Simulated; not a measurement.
# Se2CrCu, a composed functional: a self-consistent calculation at fixed positions

Program: an electronic-structure code (development build), plane waves with its own PAW datasets. The cell is strained, with displaced atoms. It was generated, and needn't be a real material.

## Input

Lengths are in Å, energies in eV and positions fractional. Keys for the starting density, mixing and convergence are left out.

```yaml
crystal:
  lattice:
    - [3.710406, 0.011195, 0.002015]
    - [-1.845507, 3.208385, -0.014123]
    - [-1.848421, 1.039036, 6.538293]
  atoms:
    - { symbol: Se, position: [0.118802, 0.027845, 0.009822] }
    - { symbol: Se, position: [0.079555, 0.782203, 0.41386] }
    - { symbol: Cr, position: [0.730664, 0.192329, 0.169193] }
    - { symbol: Cu, position: [0.249754, 0.793137, 0.744852] }
kpoints:
  mp_grid: { grid: [6, 6, 3], shift: [0.0, 0.0, 0.5] }
magnetization:
  spin_polarized: false
scf:
  occupations: { method: cold, width: 0.0768 }
  lower_state_search: "off"
hamiltonian:
  pseudopotentials: { kind: paw }
  xc:
    exchange: { pbe: { weight: 1.0, kappa: 0.629, mu: 0.243 } }
    correlation: { pbe: { weight: 1.0, beta: 0.0863 } }
basis:
  ecutwfc: 420
```

## Result

- Free energy: -20950.7970 eV per cell, -5237.6993 eV per atom (its zero depends on the PAW datasets)
- Energy extrapolated to zero smearing: -20950.7962 eV per cell
- Valence electrons: 65
- k-points at the start of the run: 56
- Spin: not polarised

Electrons near each atom are the smooth valence density's integral over a sphere (radii in Å: Se 1.40, Cr 1.40, Cu 1.40). The spheres may overlap, only waves up to 11 Å⁻¹ are summed, and the values aren't ionic charges.

| Atom | Electrons |
|---|---|
| Se 1 | 15.49 |
| Se 2 | 15.14 |
| Cr 3 | 13.68 |
| Cu 4 | 18.46 |

Long-wave Fourier components of the smooth valence density, as its integral over the cell times exp(-iG·r), in electrons:

| h k l | d, Å | Re | Im |
|---|---|---|---|
| 0 0 1 | 6.543 | 7.58 | -1.69 |
| 0 0 2 | 3.272 | -3.51 | -0.73 |
| 1 0 0 | 3.178 | 17.0 | -18.3 |
| 0 1 0 | 3.176 | 20.8 | 14.3 |
| 1 -1 -1 | 3.161 | 7.96 | 9.32 |
| 1 0 -1 | 3.064 | -20.5 | 6.50 |
| 1 -1 0 | 3.051 | -17.3 | -18.1 |
| 0 1 1 | 3.047 | -6.02 | -16.8 |
| 0 1 -1 | 2.699 | 25.0 | -13.9 |
| 1 0 1 | 2.689 | 17.6 | -2.04 |
| 1 -1 -2 | 2.677 | 15.3 | -11.6 |
| 1 0 -2 | 2.494 | 2.06 | -6.96 |
| 1 -1 1 | 2.489 | 7.22 | -1.25 |
| 0 1 2 | 2.477 | -8.88 | -8.23 |

This state isn't known to be the ground state.
